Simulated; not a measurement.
# As4Fe2, r2SCAN: a self-consistent calculation at fixed positions

Program: an electronic-structure code (development build), plane waves with its own PAW datasets. The cell is a known structure type with other elements put in, then strained and with its atoms displaced. It was generated, and needn't be a real material.

## Input

Lengths are in Å, energies in eV and positions fractional. Keys for the starting density, mixing and convergence are left out.

```yaml
crystal:
  lattice:
    - [3.628148, -0.000492, -0.028423]
    - [-0.000492, 3.701324, -0.086432]
    - [-0.058213, -0.177024, 7.435528]
  atoms:
    - { symbol: As, position: [0.013339, 0.490584, 0.328333] }
    - { symbol: As, position: [0.483918, 0.000874, 0.658904] }
    - { symbol: As, position: [0.989732, 0.001596, 0.992907] }
    - { symbol: As, position: [0.4937, 0.508124, 0.002144] }
    - { symbol: Fe, position: [0.993042, 0.492336, 0.721463] }
    - { symbol: Fe, position: [0.487461, 0.004903, 0.268238] }
kpoints:
  mp_grid: { grid: [5, 5, 3], shift: [0.0, 0.0, 0.0] }
magnetization:
  spin_polarized: false
scf:
  occupations: { method: fermi_dirac }
  lower_state_search: "off"
hamiltonian:
  pseudopotentials: { kind: paw }
  xc: r2scan
basis:
  ecutwfc: 500
```

## Result

- Free energy: -28425.2018 eV per cell, -4737.5336 eV per atom (its zero depends on the PAW datasets)
- Energy extrapolated to zero smearing: -28425.0618 eV per cell
- Valence electrons: 92
- k-points at the start of the run: 38
- Spin: not polarised

Electrons near each atom are the smooth valence density's integral over a sphere (radii in Å: As 1.40, Fe 1.40). The spheres may overlap, only waves up to 11 Å⁻¹ are summed, and the values aren't ionic charges.

| Atom | Electrons |
|---|---|
| As 1 | 13.96 |
| As 2 | 13.95 |
| As 3 | 14.20 |
| As 4 | 14.21 |
| Fe 5 | 15.49 |
| Fe 6 | 15.54 |

Long-wave Fourier components of the smooth valence density, as its integral over the cell times exp(-iG·r), in electrons:

| h k l | d, Å | Re | Im |
|---|---|---|---|
| 0 0 1 | 7.429 | 9.15 | -0.28 |
| 0 0 2 | 3.714 | -12.7 | -1.76 |
| 0 1 0 | 3.698 | 0.05 | -1.29 |
| 1 0 0 | 3.628 | 0.03 | -2.26 |
| 0 1 -1 | 3.375 | 0.32 | 5.87 |
| 1 0 -1 | 3.280 | 1.32 | -4.89 |
| 0 1 1 | 3.250 | -0.26 | -4.00 |
| 1 0 1 | 3.240 | -1.46 | 7.43 |
| 0 1 -2 | 2.685 | 0.53 | 10.5 |
| 1 0 -2 | 2.616 | -1.04 | -9.40 |
| 1 -1 0 | 2.591 | -20.6 | 0.71 |
| 1 1 0 | 2.589 | -20.6 | -1.71 |
| 1 0 2 | 2.575 | -0.85 | 12.1 |
| 0 1 2 | 2.561 | 1.15 | -7.17 |

This state isn't known to be the ground state.
